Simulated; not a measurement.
# IrB, a composed functional with spin-orbit coupling: a self-consistent calculation at fixed positions

Program: an electronic-structure code (development build), plane waves with its own PAW datasets. The cell is a known structure type with other elements put in, at an estimated volume. It was generated, and needn't be a real material.

## Input

Lengths are in Å, energies in eV and positions fractional. Keys for the starting density, mixing and convergence are left out.

```yaml
crystal:
  lattice:
    - [2.635378, 0.0, 0.0]
    - [0.0, 2.635378, 0.0]
    - [0.0, 0.0, 2.635378]
  atoms:
    - { symbol: Ir, position: [0.5, 0.5, 0.5] }
    - { symbol: B, position: [0.0, 0.0, 0.0] }
kpoints:
  mp_grid: { grid: [4, 4, 4], shift: [0, 0, 0] }
magnetization:
  noncollinear: true
  spin_orbit: true
scf:
  occupations: { method: fermi_dirac }
hamiltonian:
  pseudopotentials: { kind: paw_fr }
  xc:
    exchange: pbe
    correlation: pbe
    exx: { coeff: 0.219, omega: 0.283 }
basis:
  ecutwfc: 420
```

## Result

The hybrid ran on the mesh above. Its free energy and density were then corrected to a 7×7×7 mesh, by adding the change that a PBE run showed between the two meshes.

- Free energy: -12105.2071 eV per cell, -6052.6035 eV per atom (its zero depends on the PAW datasets)
- Valence electrons: 20
- k-points at the start of the run: 10
- Spin: spinor wavefunctions, with every site's spin moment under 0.01 μB

Electrons near each atom are the smooth valence density's integral over a sphere (radii in Å: Ir 1.40, B 1.15). The spheres may overlap, only waves up to 11 Å⁻¹ are summed, and the values aren't ionic charges.

| Atom | Electrons |
|---|---|
| Ir 1 | 16.83 |
| B 2 | 3.18 |

Long-wave Fourier components of the smooth valence density, as its integral over the cell times exp(-iG·r), in electrons:

| h k l | d, Å | Re | Im |
|---|---|---|---|
| 0 0 1 | 2.635 | -7.57 | 0.00 |
| 0 1 0 | 2.635 | -7.57 | 0.00 |
| 1 0 0 | 2.635 | -7.57 | 0.00 |
| 0 1 1 | 1.863 | 5.23 | 0.00 |
| 0 1 -1 | 1.863 | 5.23 | 0.00 |
| 1 0 1 | 1.863 | 5.23 | 0.00 |
| 1 0 -1 | 1.863 | 5.23 | 0.00 |
| 1 1 0 | 1.863 | 5.23 | 0.00 |
| 1 -1 0 | 1.863 | 5.23 | 0.00 |
| 1 1 1 | 1.522 | -2.97 | 0.00 |
| 1 1 -1 | 1.522 | -2.97 | 0.00 |
| 1 -1 1 | 1.522 | -2.97 | 0.00 |
| 1 -1 -1 | 1.522 | -2.97 | 0.00 |
| 0 0 2 | 1.318 | 1.73 | 0.00 |

This state isn't known to be the ground state.
